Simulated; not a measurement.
# Na4, a composed functional: a self-consistent calculation at fixed positions

Program: an electronic-structure code (development build), plane waves with its own PAW datasets. The system is an isolated atom, molecule or cluster in a periodic box.

## Input

Lengths are in Å, energies in eV and positions fractional. Keys for the starting density, mixing and convergence are left out.

```yaml
crystal:
  lattice:
    - [8.814533, 0.0, 0.0]
    - [0.0, 12.155305, 0.0]
    - [0.0, 0.0, 11.664542]
  atoms:
    - { symbol: Na, position: [0.412041811, 0.516942073, 0.427503451] }
    - { symbol: Na, position: [0.560114793, 0.701204048, 0.31136721] }
    - { symbol: Na, position: [0.426875404, 0.570214128, 0.68863279] }
    - { symbol: Na, position: [0.587958189, 0.298795952, 0.386596707] }
kpoints:
  mp_grid: { grid: [1, 1, 1], shift: [0.0, 0.0, 0.0] }
magnetization:
  spin_polarized: false
scf:
  occupations: { method: fermi_dirac }
  lower_state_search: "off"
hamiltonian:
  pseudopotentials: { kind: paw }
  xc: { exchange: { pbe: 0.75, slater: 0.25 }, correlation: vwn5 }
basis:
  ecutwfc: 420
```

## Result

- Free energy: -5958.6261 eV per cell, -1489.6565 eV per atom (its zero depends on the PAW datasets)
- Energy extrapolated to zero smearing: -5958.4881 eV per cell
- Valence electrons: 36
- k-points at the start of the run: 1
- Spin: not polarised

Electrons near each atom are the smooth valence density's integral over a sphere (radii in Å: Na 1.40). The spheres may overlap, only waves up to 11 Å⁻¹ are summed, and the values aren't ionic charges.

| Atom | Electrons |
|---|---|
| Na 1 | 8.26 |
| Na 2 | 8.22 |
| Na 3 | 8.20 |
| Na 4 | 8.21 |

Long-wave Fourier components of the smooth valence density, as its integral over the cell times exp(-iG·r), in electrons:

| h k l | d, Å | Re | Im |
|---|---|---|---|
| 0 1 0 | 12.155 | -21.9 | 4.63 |
| 0 0 1 | 11.665 | -21.0 | -9.51 |
| 1 0 0 | 8.815 | -30.0 | -0.71 |
| 0 1 1 | 8.416 | 12.7 | 1.58 |
| 0 1 -1 | 8.416 | 14.2 | 0.12 |
| 1 1 0 | 7.136 | 21.6 | 0.83 |
| 1 -1 0 | 7.136 | 15.0 | 9.86 |
| 1 0 1 | 7.032 | 24.5 | 8.89 |
| 1 0 -1 | 7.032 | 10.3 | -7.11 |
| 1 1 1 | 6.087 | -16.8 | -3.40 |
| 1 1 -1 | 6.087 | -11.4 | -4.76 |
| 1 -1 1 | 6.087 | -11.2 | -4.94 |
| 1 -1 -1 | 6.087 | -5.15 | -1.57 |
| 0 2 0 | 6.078 | -0.15 | -7.90 |

This state isn't known to be the ground state.
